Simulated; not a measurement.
# TeP, r2SCAN: a self-consistent calculation at fixed positions

Program: an electronic-structure code (development build), plane waves with its own PAW datasets. The cell is a known structure type with other elements put in, then strained and with its atoms displaced. It was generated, and needn't be a real material.

## Input

Lengths are in Å, energies in eV and positions fractional. Keys for the starting density, mixing and convergence are left out.

```yaml
crystal:
  lattice:
    - [-0.027526, 2.98575, 3.022257]
    - [2.98924, 0.020917, 2.973814]
    - [2.963304, 2.91137, 0.046854]
  atoms:
    - { symbol: Te, position: [0.071371, 0.902047, 0.067617] }
    - { symbol: P, position: [0.484889, 0.543073, 0.463573] }
kpoints:
  mp_grid: { grid: [5, 5, 5], shift: [0.5, 0.0, 0.0] }
magnetization:
  spin_polarized: false
scf:
  occupations: { method: fermi_dirac }
  lower_state_search: "off"
hamiltonian:
  pseudopotentials: { kind: paw }
  xc: r2scan
basis:
  ecutwfc: 500
```

## Result

- Free energy: -7752.9818 eV per cell, -3876.4909 eV per atom (its zero depends on the PAW datasets)
- Energy extrapolated to zero smearing: -7752.9570 eV per cell
- Valence electrons: 21
- k-points at the start of the run: 63
- Spin: not polarised

Electrons near each atom are the smooth valence density's integral over a sphere (radii in Å: Te 1.40, P 1.39). The spheres may overlap, only waves up to 11 Å⁻¹ are summed, and the values aren't ionic charges.

| Atom | Electrons |
|---|---|
| Te 1 | 14.04 |
| P 2 | 4.30 |

Long-wave Fourier components of the smooth valence density, as its integral over the cell times exp(-iG·r), in electrons:

| h k l | d, Å | Re | Im |
|---|---|---|---|
| 1 0 0 | 3.485 | 7.18 | -4.77 |
| 1 1 1 | 3.442 | 7.82 | -2.79 |
| 0 1 0 | 3.409 | 6.31 | 6.53 |
| 0 0 1 | 3.369 | 7.23 | -4.71 |
| 0 1 1 | 2.990 | 10.8 | 1.69 |
| 1 1 0 | 2.973 | 10.8 | 1.25 |
| 1 0 1 | 2.937 | 7.51 | -6.51 |
| 2 1 1 | 2.124 | 5.44 | -4.14 |
| 1 -1 0 | 2.114 | 3.52 | -5.46 |
| 1 0 -1 | 2.108 | 6.84 | -0.21 |
| 1 2 1 | 2.108 | 6.40 | 2.14 |
| 1 1 2 | 2.076 | 5.29 | -3.86 |
| 0 1 -1 | 2.057 | 3.43 | 5.18 |
| 1 -1 -1 | 1.813 | 4.12 | -3.15 |

This state isn't known to be the ground state.
